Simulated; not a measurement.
# Ga3Nb, PBEsol with spin-orbit coupling: a self-consistent calculation at fixed positions

Program: an electronic-structure code (development build), plane waves with its own PAW datasets. The cell is strained, with displaced atoms. It was generated, and needn't be a real material.

## Input

Lengths are in Å, energies in eV and positions fractional. Keys for the starting density, mixing and convergence are left out.

```yaml
crystal:
  lattice:
    - [0.054511, 3.78262, -0.044097]
    - [3.880068, 0.054511, -0.011031]
    - [1.980008, 1.969411, -4.298585]
  atoms:
    - { symbol: Ga, position: [0.518291, 0.502137, 0.982622] }
    - { symbol: Nb, position: [0.022617, 0.018617, 0.989576], spin: 1, spin_axis: [0.38626, 0.38419, -0.83857] }
    - { symbol: Ga, position: [0.752055, 0.270583, 0.484147] }
    - { symbol: Ga, position: [0.247812, 0.751012, 0.474355] }
kpoints:
  mp_grid: { grid: [5, 5, 4], shift: [0.0, 0.5, 0.0] }
magnetization:
  noncollinear: true
  spin_orbit: true
scf:
  occupations: { method: fermi_dirac }
hamiltonian:
  pseudopotentials: { kind: paw_fr }
  xc: pbesol
basis:
  ecutwfc: 420
```

## Result

- Free energy: -15727.5990 eV per cell, -3931.8998 eV per atom (its zero depends on the PAW datasets)
- Energy extrapolated to zero smearing: -15727.5857 eV per cell
- Valence electrons: 52
- k-points at the start of the run: 100
- Spin: spinor wavefunctions, with every site's spin moment under 0.01 μB

Electrons near each atom are the smooth valence density's integral over a sphere (radii in Å: Ga 1.40, Nb 1.40). The spheres may overlap, only waves up to 11 Å⁻¹ are summed, and the values aren't ionic charges.

| Atom | Electrons |
|---|---|
| Ga 1 | 12.26 |
| Nb 2 | 11.44 |
| Ga 3 | 12.24 |
| Ga 4 | 12.24 |

Long-wave Fourier components of the smooth valence density, as its integral over the cell times exp(-iG·r), in electrons:

| h k l | d, Å | Re | Im |
|---|---|---|---|
| 0 0 1 | 4.270 | -1.34 | -1.01 |
| 0 1 1 | 3.539 | 0.04 | -1.26 |
| 0 1 0 | 3.525 | -3.09 | -0.73 |
| 1 0 1 | 3.487 | -2.73 | -0.69 |
| 1 0 0 | 3.428 | -1.67 | 0.00 |
| 1 1 1 | 2.747 | -2.49 | -2.45 |
| 1 -1 0 | 2.670 | -2.60 | -2.17 |
| 1 1 2 | 2.332 | 27.6 | 3.04 |
| 0 1 2 | 2.301 | -4.76 | -1.88 |
| 1 0 2 | 2.300 | -1.90 | -0.54 |
| 0 1 -1 | 2.289 | -2.63 | 0.01 |
| 1 1 0 | 2.288 | 27.3 | -3.19 |
| 1 -1 1 | 2.277 | 27.1 | 3.25 |
| 1 -1 -1 | 2.251 | 26.9 | -2.92 |

This state isn't known to be the ground state.
